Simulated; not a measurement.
# Zr16, a composed functional: a self-consistent calculation at fixed positions

Program: an electronic-structure code (development build), plane waves with its own PAW datasets. The cell is a slab in vacuum. It was generated, and needn't be a real material.

## Input

Lengths are in Å, energies in eV and positions fractional. Keys for the starting density, mixing and convergence are left out.

```yaml
crystal:
  lattice:
    - [13.508344, 0.0, 0.0]
    - [0.049882, 11.514729, 0.0]
    - [0.0, 0.0, 24.310313]
  atoms:
    - { symbol: Zr, position: [0.967814, 0.998646, 0.252397] }
    - { symbol: Zr, position: [0.952796, 0.998995, 0.549293] }
    - { symbol: Zr, position: [0.495328, 0.511006, 0.244452] }
    - { symbol: Zr, position: [0.490191, 0.462159, 0.551252] }
    - { symbol: Zr, position: [0.992547, 0.278491, 0.085822] }
    - { symbol: Zr, position: [0.987717, 0.268345, 0.381423] }
    - { symbol: Zr, position: [0.020783, 0.751787, 0.079181] }
    - { symbol: Zr, position: [0.024455, 0.749285, 0.400038] }
    - { symbol: Zr, position: [0.525914, 0.219441, 0.071634] }
    - { symbol: Zr, position: [0.524699, 0.236913, 0.410336] }
    - { symbol: Zr, position: [0.523463, 0.750082, 0.076942] }
    - { symbol: Zr, position: [0.499068, 0.742538, 0.381943] }
    - { symbol: Zr, position: [0.994112, 0.508118, 0.242827] }
    - { symbol: Zr, position: [0.97734, 0.495762, 0.531771] }
    - { symbol: Zr, position: [0.488515, 0.966296, 0.24102] }
    - { symbol: Zr, position: [0.470952, 0.977582, 0.530469] }
kpoints:
  mp_grid: { grid: [2, 2, 1], shift: [0.0, 0.0, 0.0] }
magnetization:
  spin_polarized: false
scf:
  occupations: { method: fermi_dirac }
  lower_state_search: "off"
hamiltonian:
  pseudopotentials: { kind: paw }
  xc: { exchange: { pbe: 0.11, slater: 0.89 }, correlation: pbe }
basis:
  ecutwfc: 420
```

## Result

- Free energy: -64667.1249 eV per cell, -4041.6953 eV per atom (its zero depends on the PAW datasets)
- Energy extrapolated to zero smearing: -64664.1369 eV per cell
- Valence electrons: 192
- k-points at the start of the run: 4
- Spin: not polarised

Electrons near each atom are the smooth valence density's integral over a sphere (radii in Å: Zr 1.40). The spheres may overlap, only waves up to 11 Å⁻¹ are summed, and the values aren't ionic charges.

| Atom | Electrons |
|---|---|
| Zr 1 | 9.63 |
| Zr 2 | 9.66 |
| Zr 3 | 9.64 |
| Zr 4 | 9.66 |
| Zr 5 | 9.66 |
| Zr 6 | 9.62 |
| Zr 7 | 9.66 |
| Zr 8 | 9.62 |
| Zr 9 | 9.66 |
| Zr 10 | 9.63 |
| Zr 11 | 9.66 |
| Zr 12 | 9.62 |
| Zr 13 | 9.62 |
| Zr 14 | 9.66 |
| Zr 15 | 9.63 |
| Zr 16 | 9.66 |

Long-wave Fourier components of the smooth valence density, as its integral over the cell times exp(-iG·r), in electrons:

| h k l | d, Å | Re | Im |
|---|---|---|---|
| 0 0 1 | 24.310 | -39.6 | -87.1 |
| 1 0 0 | 13.508 | -0.47 | 7.20 |
| 0 0 2 | 12.155 | 29.3 | -18.7 |
| 1 0 1 | 11.808 | 2.16 | -2.21 |
| 1 0 -1 | 11.808 | -2.73 | 1.17 |
| 0 1 0 | 11.515 | -0.68 | 3.01 |
| 0 1 1 | 10.406 | 5.34 | 2.96 |
| 0 1 -1 | 10.406 | -4.90 | 1.20 |
| 1 0 2 | 9.036 | -0.83 | 2.65 |
| 1 0 -2 | 9.036 | -5.64 | 1.14 |
| 1 1 0 | 8.782 | 0.57 | 0.09 |
| 1 -1 0 | 8.744 | -12.4 | 3.79 |
| 0 1 2 | 8.359 | 0.22 | -5.23 |
| 0 1 -2 | 8.359 | 2.23 | -5.37 |

This state isn't known to be the ground state.
